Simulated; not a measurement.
# Ge2Ag2PrCeSn2Cr2C, a composed functional: a self-consistent calculation at fixed positions

Program: an electronic-structure code (development build), plane waves with its own PAW datasets. The cell is a stack of two films. It was generated, and needn't be a real material.

## Input

Lengths are in Å, energies in eV and positions fractional. Keys for the starting density, mixing and convergence are left out.

```yaml
crystal:
  lattice:
    - [4.348218, 0.032041, -0.083827]
    - [0.032041, 4.427475, -0.046495]
    - [-0.222618, -0.123477, 11.382746]
  atoms:
    - { symbol: Ge, position: [0.182547, 0.978136, 0.430714] }
    - { symbol: Ge, position: [0.158278, 0.921076, 0.202013] }
    - { symbol: Ag, position: [0.167596, 0.446385, 0.055755] }
    - { symbol: Ag, position: [0.666155, 0.990468, 0.081875] }
    - { symbol: Pr, position: [0.729759, 0.444751, 0.298337] }
    - { symbol: Ce, position: [0.924771, 0.695797, 0.694198] }
    - { symbol: Sn, position: [0.462475, 0.137701, 0.79064] }
    - { symbol: Sn, position: [0.38568, 0.254355, 0.593565] }
    - { symbol: Cr, position: [0.844542, 0.143454, 0.916316] }
    - { symbol: Cr, position: [0.43621, 0.741281, 0.915314] }
    - { symbol: C, position: [0.851981, 0.726855, 0.916385] }
kpoints:
  mp_grid: { grid: [4, 4, 2], shift: [0.5, 0.5, 0.5] }
magnetization:
  spin_polarized: false
scf:
  occupations: { method: fermi_dirac, width: 0.0553 }
  lower_state_search: "off"
hamiltonian:
  pseudopotentials: { kind: paw }
  xc:
    exchange: { pbe: { weight: 1.0, kappa: 0.581, mu: 0.2561 } }
    correlation: pbesol
basis:
  ecutwfc: 420
```

## Result

- Free energy: -56589.2655 eV per cell, -5144.4787 eV per atom (its zero depends on the PAW datasets)
- Energy extrapolated to zero smearing: -56589.1145 eV per cell
- Valence electrons: 151
- k-points at the start of the run: 16
- Spin: not polarised

Electrons near each atom are the smooth valence density's integral over a sphere (radii in Å: Ge 1.40, Ag 1.40, Pr 1.40, Ce 1.40, Sn 1.40, Cr 1.40, C 1.06). The spheres may overlap, only waves up to 11 Å⁻¹ are summed, and the values aren't ionic charges.

| Atom | Electrons |
|---|---|
| Ge 1 | 13.01 |
| Ge 2 | 13.05 |
| Ag 3 | 18.28 |
| Ag 4 | 18.59 |
| Pr 5 | 10.36 |
| Ce 6 | 9.41 |
| Sn 7 | 13.14 |
| Sn 8 | 12.74 |
| Cr 9 | 14.47 |
| Cr 10 | 14.20 |
| C 11 | 3.97 |

Long-wave Fourier components of the smooth valence density, as its integral over the cell times exp(-iG·r), in electrons:

| h k l | d, Å | Re | Im |
|---|---|---|---|
| 0 0 1 | 11.374 | 36.6 | 0.84 |
| 0 0 2 | 5.687 | 12.4 | -3.31 |
| 0 1 0 | 4.426 | 24.8 | -6.10 |
| 1 0 0 | 4.345 | -4.10 | -10.5 |
| 0 1 -1 | 4.154 | -3.52 | 8.55 |
| 1 0 -1 | 4.112 | 2.70 | 28.5 |
| 0 1 1 | 4.096 | 8.77 | 3.49 |
| 1 0 1 | 4.008 | -6.39 | -1.49 |
| 0 0 3 | 3.792 | 2.16 | -2.60 |
| 0 1 -2 | 3.529 | 5.57 | -8.70 |
| 1 0 -2 | 3.519 | 8.42 | -4.57 |
| 0 1 2 | 3.458 | -4.96 | 1.30 |
| 1 0 2 | 3.390 | -6.90 | -8.20 |
| 1 1 0 | 3.123 | -4.34 | 9.17 |

This state isn't known to be the ground state.
